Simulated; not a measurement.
# Rh2O4, r2SCAN: a self-consistent calculation at fixed positions

Program: an electronic-structure code (development build), plane waves with its own PAW datasets. The cell is a known structure type with other elements put in, at an estimated volume. It was generated, and needn't be a real material.

## Input

Lengths are in Å, energies in eV and positions fractional. Keys for the starting density, mixing and convergence are left out.

```yaml
crystal:
  lattice:
    - [4.55812815, 0.0, 0.0]
    - [0.0, 4.55812815, 0.0]
    - [0.0, 0.0, 2.99629318]
  atoms:
    - { symbol: Rh, position: [0.0, 0.0, 0.0], spin: 5.0 }
    - { symbol: Rh, position: [0.5, 0.5, 0.5], spin: -5.0 }
    - { symbol: O, position: [0.304, 0.304, 0.0] }
    - { symbol: O, position: [0.696, 0.696, 0.0] }
    - { symbol: O, position: [0.804, 0.196, 0.5] }
    - { symbol: O, position: [0.196, 0.804, 0.5] }
kpoints:
  mp_grid: { grid: [4, 4, 6], shift: [0.5, 0.5, 0.0] }
magnetization:
  spin_polarized: true
scf:
  occupations: { method: fermi_dirac, width: 0.0406 }
hamiltonian:
  pseudopotentials: { kind: paw }
  xc: r2scan
basis:
  ecutwfc: 500
```

## Result

- Free energy: -15100.1426 eV per cell, -2516.6904 eV per atom (its zero depends on the PAW datasets)
- Energy extrapolated to zero smearing: -15100.1331 eV per cell
- Valence electrons: 58
- k-points at the start of the run: 24
- Spin: collinear
- Total spin moment of the cell: about -1.0 μB

Electrons near each atom are the smooth valence density's integral over a sphere (radii in Å: Rh 1.40, O 0.95). The spheres may overlap, only waves up to 11 Å⁻¹ are summed, and the values aren't ionic charges. The spin moments are the program's own, from other spheres that don't overlap.

| Atom | Electrons | Spin moment, μB |
|---|---|---|
| Rh 1 | 17.01 | -0.23 |
| Rh 2 | 17.01 | -0.23 |
| O 3 | 5.75 | -0.11 |
| O 4 | 5.75 | -0.11 |
| O 5 | 5.75 | -0.11 |
| O 6 | 5.75 | -0.11 |

Long-wave Fourier components of the smooth valence density, as its integral over the cell times exp(-iG·r), in electrons:

| h k l | d, Å | Re | Im |
|---|---|---|---|
| 1 1 0 | 3.223 | 24.1 | 0.00 |
| 1 -1 0 | 3.223 | 24.1 | 0.00 |
| 0 1 1 | 2.504 | 12.6 | 0.00 |
| 0 1 -1 | 2.504 | 12.6 | 0.00 |
| 1 0 1 | 2.504 | 12.6 | 0.00 |
| 1 0 -1 | 2.504 | 12.6 | 0.00 |
| 0 2 0 | 2.279 | 5.10 | 0.00 |
| 2 0 0 | 2.279 | 5.10 | 0.00 |
| 1 1 1 | 2.195 | -12.0 | 0.00 |
| 1 1 -1 | 2.195 | -12.0 | 0.00 |
| 1 -1 1 | 2.195 | 12.0 | 0.00 |
| 1 -1 -1 | 2.195 | 12.0 | 0.00 |
| 1 2 0 | 2.038 | 7.34 | 0.00 |
| 1 -2 0 | 2.038 | -7.34 | 0.00 |

This state isn't known to be the ground state.
